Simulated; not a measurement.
# Bi2Y2, r2SCAN: a self-consistent calculation at fixed positions

Program: an electronic-structure code (development build), plane waves with its own PAW datasets. The cell is disordered. It was generated, and needn't be a real material.

## Input

Lengths are in Å, energies in eV and positions fractional. Keys for the starting density, mixing and convergence are left out.

```yaml
crystal:
  lattice:
    - [5.479875, 0.138253, 0.333522]
    - [0.196955, 5.599268, -0.344919]
    - [0.753155, 0.291611, 4.034605]
  atoms:
    - { symbol: Bi, position: [0.313131, 0.188986, 0.812642] }
    - { symbol: Bi, position: [0.744637, 0.937571, 0.382616] }
    - { symbol: "Y", position: [0.821543, 0.429613, 0.69449] }
    - { symbol: "Y", position: [0.290568, 0.692954, 0.161247] }
kpoints:
  mp_grid: { grid: [4, 3, 5], shift: [0.0, 0.0, 0.5] }
magnetization:
  spin_polarized: false
scf:
  occupations: { method: fermi_dirac }
  lower_state_search: "off"
hamiltonian:
  pseudopotentials: { kind: paw }
  xc: r2scan
basis:
  ecutwfc: 500
```

## Result

- Free energy: -32542.7753 eV per cell, -8135.6938 eV per atom (its zero depends on the PAW datasets)
- Energy extrapolated to zero smearing: -32542.7311 eV per cell
- Valence electrons: 52
- k-points at the start of the run: 31
- Spin: not polarised

Electrons near each atom are the smooth valence density's integral over a sphere (radii in Å: Bi 1.40, Y 1.40). The spheres may overlap, only waves up to 11 Å⁻¹ are summed, and the values aren't ionic charges.

| Atom | Electrons |
|---|---|
| Bi 1 | 13.04 |
| Bi 2 | 13.02 |
| Y 3 | 8.87 |
| Y 4 | 8.84 |

Long-wave Fourier components of the smooth valence density, as the integral over the cell of the density times exp(-iG·r), in electrons:

| h k l | d, Å | Re | Im |
|---|---|---|---|
| 0 1 0 | 5.604 | 5.24 | -2.38 |
| 1 0 0 | 5.318 | -3.49 | 0.39 |
| 0 0 1 | 3.990 | -2.34 | 3.18 |
| 1 1 0 | 3.966 | -7.78 | 3.32 |
| 1 -1 0 | 3.758 | 0.11 | 1.97 |
| 1 0 1 | 3.646 | 0.96 | -15.0 |
| 0 1 1 | 3.256 | 12.5 | -7.45 |
| 0 1 -1 | 3.246 | -20.3 | 3.64 |
| 1 1 1 | 3.114 | 12.7 | -13.2 |
| 1 -1 1 | 3.002 | 14.9 | -1.67 |
| 1 0 -1 | 2.873 | -5.67 | -12.9 |
| 0 2 0 | 2.802 | -0.70 | 0.76 |
| 2 0 0 | 2.659 | -18.2 | 10.1 |
| 1 1 -1 | 2.585 | -6.68 | 5.16 |

This state isn't known to be the ground state.
